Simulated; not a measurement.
# C6I6, a composed functional: a self-consistent calculation at fixed positions

Program: an electronic-structure code (development build), plane waves with its own PAW datasets. The system is an isolated atom, molecule or cluster in a periodic box.

## Input

Lengths are in Å, energies in eV and positions fractional. Keys for the starting density, mixing and convergence are left out.

```yaml
crystal:
  lattice:
    - [14.996747, 0.0, 0.0]
    - [0.0, 16.583857, 0.0]
    - [0.0, 0.0, 17.466478]
  atoms:
    - { symbol: C, position: [0.466099829, 0.432117674, 0.537540264] }
    - { symbol: C, position: [0.442906878, 0.446517316, 0.456414981] }
    - { symbol: C, position: [0.472869813, 0.510849019, 0.423774741] }
    - { symbol: C, position: [0.526878298, 0.569600801, 0.456889481] }
    - { symbol: C, position: [0.556916584, 0.556192056, 0.537281475] }
    - { symbol: C, position: [0.525078377, 0.484670562, 0.578218689] }
    - { symbol: I, position: [0.4246353, 0.324249723, 0.595548427] }
    - { symbol: I, position: [0.358565179, 0.359056738, 0.407530265] }
    - { symbol: I, position: [0.435076503, 0.536005232, 0.307864656] }
    - { symbol: I, position: [0.579861088, 0.675750277, 0.403513377] }
    - { symbol: I, position: [0.641434821, 0.638660568, 0.587697957] }
    - { symbol: I, position: [0.56502889, 0.459861991, 0.692135344] }
kpoints:
  mp_grid: { grid: [1, 1, 1], shift: [0.0, 0.0, 0.0] }
magnetization:
  spin_polarized: true
scf:
  occupations: { method: gaussian, width: 0.0198 }
hamiltonian:
  pseudopotentials: { kind: paw }
  xc: { exchange: slater, correlation: none }
total_charge: 1
basis:
  ecutwfc: 420
```

## Result

- Free energy: -44684.0552 eV per cell, -3723.6713 eV per atom (its zero depends on the PAW datasets)
- Energy extrapolated to zero smearing: -44684.0552 eV per cell
- Valence electrons: 125
- k-points at the start of the run: 1
- Spin: collinear
- Total spin moment of the cell: about 1.0 μB

Electrons near each atom are the smooth valence density's integral over a sphere (radii in Å: C 1.06, I 1.40). The spheres may overlap, only waves up to 11 Å⁻¹ are summed, and the values aren't ionic charges. The spin moments are the program's own, from other spheres that don't overlap.

| Atom | Electrons | Spin moment, μB |
|---|---|---|
| C 1 | 4.22 | 0.00 |
| C 2 | 4.53 | 0.00 |
| C 3 | 4.64 | 0.00 |
| C 4 | 4.27 | 0.00 |
| C 5 | 4.21 | 0.00 |
| C 6 | 4.26 | 0.00 |
| I 7 | 15.00 | 0.06 |
| I 8 | 15.03 | 0.05 |
| I 9 | 15.01 | 0.06 |
| I 10 | 15.00 | 0.06 |
| I 11 | 15.07 | 0.05 |
| I 12 | 15.02 | 0.05 |

Long-wave Fourier components of the smooth valence density, as its integral over the cell times exp(-iG·r), in electrons:

| h k l | d, Å | Re | Im |
|---|---|---|---|
| 0 0 1 | 17.466 | -89.1 | -0.75 |
| 0 1 0 | 16.584 | -90.4 | -0.58 |
| 1 0 0 | 14.997 | -102 | 0.18 |
| 0 1 1 | 12.027 | 72.0 | 0.66 |
| 0 1 -1 | 12.027 | 50.7 | -0.40 |
| 1 0 1 | 11.378 | 54.4 | 0.15 |
| 1 0 -1 | 11.378 | 89.8 | -0.75 |
| 1 1 0 | 11.123 | 44.6 | 0.58 |
| 1 -1 0 | 11.123 | 107 | -0.72 |
| 1 1 1 | 9.382 | -19.4 | 0.20 |
| 1 1 -1 | 9.382 | -27.6 | -0.40 |
| 1 -1 1 | 9.382 | -48.0 | -0.62 |
| 1 -1 -1 | 9.382 | -107 | 1.51 |
| 0 0 2 | 8.733 | 18.3 | 0.89 |

This state isn't known to be the ground state.
